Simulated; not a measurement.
# Te2, r2SCAN: a self-consistent calculation at fixed positions

Program: an electronic-structure code (development build), plane waves with its own PAW datasets. The system is an isolated atom, molecule or cluster in a periodic box.

## Input

Lengths are in Å, energies in eV and positions fractional. Keys for the starting density, mixing and convergence are left out.

```yaml
crystal:
  lattice:
    - [12.49355, 0.0, 0.0]
    - [0.0, 10.39747, 0.0]
    - [0.0, 0.0, 12.107649]
  atoms:
    - { symbol: Te, position: [0.898572, 0.489415, 0.106357] }
    - { symbol: Te, position: [0.650059, 0.475936, 0.19151] }
kpoints:
  mp_grid: { grid: [1, 1, 1], shift: [0.0, 0.0, 0.0] }
magnetization:
  spin_polarized: false
scf:
  occupations: { method: fermi_dirac }
  lower_state_search: "off"
hamiltonian:
  pseudopotentials: { kind: paw }
  xc: r2scan
basis:
  ecutwfc: 500
```

## Result

- Free energy: -13986.1847 eV per cell, -6993.0924 eV per atom (its zero depends on the PAW datasets)
- Energy extrapolated to zero smearing: -13986.0454 eV per cell
- Valence electrons: 32
- k-points at the start of the run: 1
- Spin: not polarised

Electrons near each atom are the smooth valence density's integral over a sphere (radii in Å: Te 1.40). The spheres may overlap, only waves up to 11 Å⁻¹ are summed, and the values aren't ionic charges.

| Atom | Electrons |
|---|---|
| Te 1 | 13.79 |
| Te 2 | 13.79 |

Long-wave Fourier components of the smooth valence density, as its integral over the cell times exp(-iG·r), in electrons:

| h k l | d, Å | Re | Im |
|---|---|---|---|
| 1 0 0 | 12.494 | 3.34 | 21.7 |
| 0 0 1 | 12.108 | 17.6 | -23.8 |
| 0 1 0 | 10.398 | -30.0 | -3.28 |
| 1 0 1 | 8.695 | 22.8 | 11.9 |
| 1 0 -1 | 8.695 | -10.5 | 10.6 |
| 1 1 0 | 7.992 | -0.88 | -19.9 |
| 1 -1 0 | 7.992 | -5.59 | -20.9 |
| 0 1 1 | 7.888 | -19.2 | 20.8 |
| 0 1 -1 | 7.888 | -13.9 | -23.9 |
| 1 1 1 | 6.670 | -19.8 | -13.3 |
| 1 1 -1 | 6.670 | 10.2 | -8.22 |
| 1 -1 1 | 6.670 | -23.3 | -9.11 |
| 1 -1 -1 | 6.670 | 9.45 | -11.8 |
| 2 0 0 | 6.247 | -0.41 | 0.13 |

This state isn't known to be the ground state.
